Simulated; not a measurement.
# Ti2Gd2Cl12, r2SCAN: a self-consistent calculation at fixed positions

Program: an electronic-structure code (development build), plane waves with its own PAW datasets. The cell is a known structure type with other elements put in, then strained and with its atoms displaced. It was generated, and needn't be a real material.

## Input

Lengths are in Å, energies in eV and positions fractional. Keys for the starting density, mixing and convergence are left out.

```yaml
crystal:
  lattice:
    - [3.16169, 5.433046, 0.095638]
    - [-3.194405, 5.451933, 0.006645]
    - [0.166939, 0.110776, 11.903977]
  atoms:
    - { symbol: Ti, position: [0.641919, 0.679854, 0.748481] }
    - { symbol: Ti, position: [0.321165, 0.312889, 0.239824] }
    - { symbol: Gd, position: [0.986694, 0.006204, 0.74964] }
    - { symbol: Gd, position: [0.991145, 0.986903, 0.255592] }
    - { symbol: Cl, position: [0.345404, 0.961676, 0.637345] }
    - { symbol: Cl, position: [0.702957, 0.324215, 0.629392] }
    - { symbol: Cl, position: [0.973609, 0.688606, 0.631439] }
    - { symbol: Cl, position: [0.685022, 0.971911, 0.869907] }
    - { symbol: Cl, position: [0.97674, 0.31999, 0.859054] }
    - { symbol: Cl, position: [0.310482, 0.706908, 0.870392] }
    - { symbol: Cl, position: [0.680939, 0.009268, 0.362586] }
    - { symbol: Cl, position: [0.316475, 0.672199, 0.358988] }
    - { symbol: Cl, position: [0.008509, 0.343753, 0.363965] }
    - { symbol: Cl, position: [0.319447, 0.024993, 0.121074] }
    - { symbol: Cl, position: [0.046229, 0.652046, 0.126577] }
    - { symbol: Cl, position: [0.664664, 0.313876, 0.127824] }
kpoints:
  mp_grid: { grid: [4, 3, 2], shift: [0.0, 0.5, 0.0] }
magnetization:
  spin_polarized: false
scf:
  occupations: { method: gaussian, width: 0.0457 }
  lower_state_search: standard
hamiltonian:
  pseudopotentials: { kind: paw }
  xc: r2scan
basis:
  ecutwfc: 500
```

## Result

- Free energy: -36718.4185 eV per cell, -2294.9012 eV per atom (its zero depends on the PAW datasets)
- Energy extrapolated to zero smearing: -36718.4183 eV per cell
- Valence electrons: 144
- k-points at the start of the run: 14
- Spin: not polarised

Electrons near each atom are the smooth valence density's integral over a sphere (radii in Å: Ti 1.40, Gd 1.40, Cl 1.28). The spheres may overlap, only waves up to 11 Å⁻¹ are summed, and the values aren't ionic charges.

| Atom | Electrons |
|---|---|
| Ti 1 | 10.72 |
| Ti 2 | 10.73 |
| Gd 3 | 16.30 |
| Gd 4 | 16.23 |
| Cl 5 | 6.33 |
| Cl 6 | 6.31 |
| Cl 7 | 6.29 |
| Cl 8 | 6.30 |
| Cl 9 | 6.34 |
| Cl 10 | 6.30 |
| Cl 11 | 6.40 |
| Cl 12 | 6.31 |
| Cl 13 | 6.26 |
| Cl 14 | 6.26 |
| Cl 15 | 6.29 |
| Cl 16 | 6.26 |

Long-wave Fourier components of the smooth valence density, as its integral over the cell times exp(-iG·r), in electrons:

| h k l | d, Å | Re | Im |
|---|---|---|---|
| 0 0 1 | 11.899 | 1.12 | 0.30 |
| 0 0 2 | 5.949 | -56.9 | -0.75 |
| 0 1 0 | 5.503 | 23.8 | 1.84 |
| 1 0 0 | 5.472 | 22.1 | 1.08 |
| 1 1 0 | 5.442 | 20.8 | 1.03 |
| 1 0 1 | 5.036 | -20.8 | -3.77 |
| 0 1 -1 | 5.023 | 18.8 | -3.09 |
| 1 1 1 | 4.984 | 20.7 | 3.16 |
| 0 1 1 | 4.966 | -17.9 | 0.27 |
| 1 1 -1 | 4.914 | -21.4 | -1.54 |
| 1 0 -1 | 4.909 | 17.8 | -1.70 |
| 1 0 2 | 4.097 | -18.8 | 1.77 |
| 0 1 -2 | 4.070 | -16.7 | -2.44 |
| 1 1 2 | 4.054 | -15.7 | 1.07 |

This state isn't known to be the ground state.
